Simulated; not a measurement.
# FeNi2S4, PBE: a self-consistent calculation at fixed positions

Program: an electronic-structure code (development build), plane waves with its own PAW datasets. The cell is a known structure type with other elements put in, at an estimated volume. It was generated, and needn't be a real material.

## Input

Lengths are in Å, energies in eV and positions fractional. Keys for the starting density, mixing and convergence are left out.

```yaml
crystal:
  lattice:
    - [3.490336, 0.0, 0.0]
    - [-1.74516849, 3.02272316, 0.0]
    - [0.0, 0.0, 11.5160083]
  atoms:
    - { symbol: Fe, position: [0.0, 0.0, 0.5], spin: 4, spin_axis: [0.5011, -0.13368, 0.855] }
    - { symbol: Ni, position: [0.3333, 0.6667, 0.2092], spin: 2, spin_axis: [0.03274, 0.12395, 0.99175] }
    - { symbol: Ni, position: [0.6667, 0.3333, 0.7908], spin: 2, spin_axis: [-0.82804, 0.28908, -0.4804] }
    - { symbol: S, position: [0.3333, 0.6667, 0.8694] }
    - { symbol: S, position: [0.6667, 0.3333, 0.1306] }
    - { symbol: S, position: [0.3333, 0.6667, 0.3927] }
    - { symbol: S, position: [0.6667, 0.3333, 0.6073] }
kpoints:
  mp_grid: { grid: [6, 6, 2], shift: [0.0, 0.0, 0.0] }
magnetization:
  noncollinear: true
  spin_orbit: false
scf:
  occupations: { method: fermi_dirac }
hamiltonian:
  pseudopotentials: { kind: paw }
  xc: pbe
basis:
  ecutwfc: 420
```

## Result

- Free energy: -19770.1213 eV per cell, -2824.3030 eV per atom (its zero depends on the PAW datasets)
- Energy extrapolated to zero smearing: -19769.9819 eV per cell
- Valence electrons: 76
- k-points at the start of the run: 42
- Spin: spinor wavefunctions
- Total spin moment of the cell: about (0.7, -0.2, 1.1) μB

Electrons near each atom are the smooth valence density's integral over a sphere (radii in Å: Fe 1.40, Ni 1.38, S 1.32). The spheres may overlap, only waves up to 11 Å⁻¹ are summed, and the values aren't ionic charges. The spin moments are the program's own, under a smooth weight round each atom that overlaps its neighbours', so an atom can show some of a neighbour's spin and they needn't add up to the total.

| Atom | Electrons | Spin moment (x, y, z), μB |
|---|---|---|
| Fe 1 | 15.80 | 0.80, -0.23, 1.23 |
| Ni 2 | 18.01 | -0.03, 0.01, -0.05 |
| Ni 3 | 18.01 | -0.03, 0.01, -0.05 |
| S 4 | 5.36 | -0.01, 0.00, -0.01 |
| S 5 | 5.36 | -0.01, 0.00, -0.01 |
| S 6 | 5.50 | 0.00, 0.00, 0.01 |
| S 7 | 5.50 | 0.00, 0.00, 0.01 |

Long-wave Fourier components of the smooth valence density, as its integral over the cell times exp(-iG·r), in electrons:

| h k l | d, Å | Re | Im |
|---|---|---|---|
| 0 0 1 | 11.516 | -7.74 | 0.00 |
| 0 0 2 | 5.758 | -12.9 | 0.00 |
| 0 0 3 | 3.839 | -36.0 | 0.00 |
| 0 1 0 | 3.023 | -7.35 | 0.00 |
| 1 0 0 | 3.023 | -7.35 | 0.00 |
| 1 -1 0 | 3.023 | -7.37 | 0.00 |
| 0 1 1 | 2.924 | 7.56 | 0.00 |
| 0 1 -1 | 2.924 | -36.3 | 0.00 |
| 1 0 1 | 2.924 | -36.3 | 0.00 |
| 1 0 -1 | 2.924 | 7.56 | 0.00 |
| 1 -1 1 | 2.924 | 7.54 | 0.00 |
| 1 -1 -1 | 2.924 | -36.3 | 0.00 |
| 0 0 4 | 2.879 | 15.9 | 0.00 |
| 0 1 2 | 2.676 | 25.2 | 0.00 |

This state isn't known to be the ground state.
